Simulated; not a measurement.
# In12Er4, PBE: a self-consistent calculation at fixed positions

Program: an electronic-structure code (development build), plane waves with its own PAW datasets. The cell is a slab in vacuum. It was generated, and needn't be a real material.

## Input

Lengths are in Å, energies in eV and positions fractional. Keys for the starting density, mixing and convergence are left out.

```yaml
crystal:
  lattice:
    - [6.878305, 0.0, 0.0]
    - [-0.451169, -4.7496, 0.0]
    - [0.0, 0.0, 22.539263]
  atoms:
    - { symbol: In, position: [0.122865, 0.514435, 0.107712] }
    - { symbol: In, position: [0.604715, 0.498862, 0.254689] }
    - { symbol: In, position: [0.09806, 0.499014, 0.404632] }
    - { symbol: In, position: [0.600732, 0.510884, 0.551474] }
    - { symbol: In, position: [0.368672, 0.996164, 0.037557] }
    - { symbol: In, position: [0.8773, 0.01418, 0.187466] }
    - { symbol: In, position: [0.36022, 0.004049, 0.32892] }
    - { symbol: In, position: [0.857446, 0.998677, 0.473496] }
    - { symbol: In, position: [0.604168, 0.486903, 0.109143] }
    - { symbol: In, position: [0.120723, 0.518571, 0.257923] }
    - { symbol: In, position: [0.61255, 0.509866, 0.400421] }
    - { symbol: In, position: [0.103198, 0.516378, 0.550201] }
    - { symbol: Er, position: [0.878932, 0.018933, 0.035878] }
    - { symbol: Er, position: [0.356789, 0.00557, 0.182348] }
    - { symbol: Er, position: [0.873738, 0.028964, 0.330807] }
    - { symbol: Er, position: [0.361118, 0.017577, 0.481902] }
kpoints:
  mp_grid: { grid: [3, 4, 1], shift: [0.5, 0.5, 0.0] }
magnetization:
  spin_polarized: false
scf:
  occupations: { method: fermi_dirac, width: 0.1477 }
  lower_state_search: "off"
hamiltonian:
  pseudopotentials: { kind: paw }
  xc: pbe
basis:
  ecutwfc: 420
```

## Result

- Free energy: -115522.5641 eV per cell, -7220.1603 eV per atom (its zero depends on the PAW datasets)
- Energy extrapolated to zero smearing: -115520.5574 eV per cell
- Valence electrons: 244
- k-points at the start of the run: 6
- Spin: not polarised

Electrons near each atom are the smooth valence density's integral over a sphere (radii in Å: In 1.40, Er 1.40). The spheres may overlap, only waves up to 11 Å⁻¹ are summed, and the values aren't ionic charges.

| Atom | Electrons |
|---|---|
| In 1 | 11.42 |
| In 2 | 11.40 |
| In 3 | 11.42 |
| In 4 | 11.33 |
| In 5 | 11.37 |
| In 6 | 11.40 |
| In 7 | 11.41 |
| In 8 | 11.39 |
| In 9 | 11.40 |
| In 10 | 11.43 |
| In 11 | 11.40 |
| In 12 | 11.33 |
| Er 13 | 19.91 |
| Er 14 | 19.98 |
| Er 15 | 19.98 |
| Er 16 | 19.94 |

Long-wave Fourier components of the smooth valence density, as its integral over the cell times exp(-iG·r), in electrons:

| h k l | d, Å | Re | Im |
|---|---|---|---|
| 0 0 1 | 22.539 | -29.9 | -123 |
| 0 0 2 | 11.270 | 30.4 | -16.2 |
| 0 0 3 | 7.513 | -18.2 | -21.5 |
| 1 0 0 | 6.848 | 2.29 | -4.59 |
| 1 0 1 | 6.552 | 3.15 | 1.99 |
| 1 0 -1 | 6.552 | 7.41 | 6.30 |
| 1 0 2 | 5.852 | -8.56 | 7.97 |
| 1 0 -2 | 5.852 | 9.80 | -6.85 |
| 0 0 4 | 5.635 | 19.6 | -25.2 |
| 1 0 3 | 5.061 | 25.3 | 18.6 |
| 1 0 -3 | 5.061 | 17.0 | 27.6 |
| 0 1 0 | 4.750 | 31.4 | -5.41 |
| 0 1 1 | 4.647 | 13.7 | -22.9 |
| 0 1 -1 | 4.647 | 22.1 | 21.1 |

This state isn't known to be the ground state.
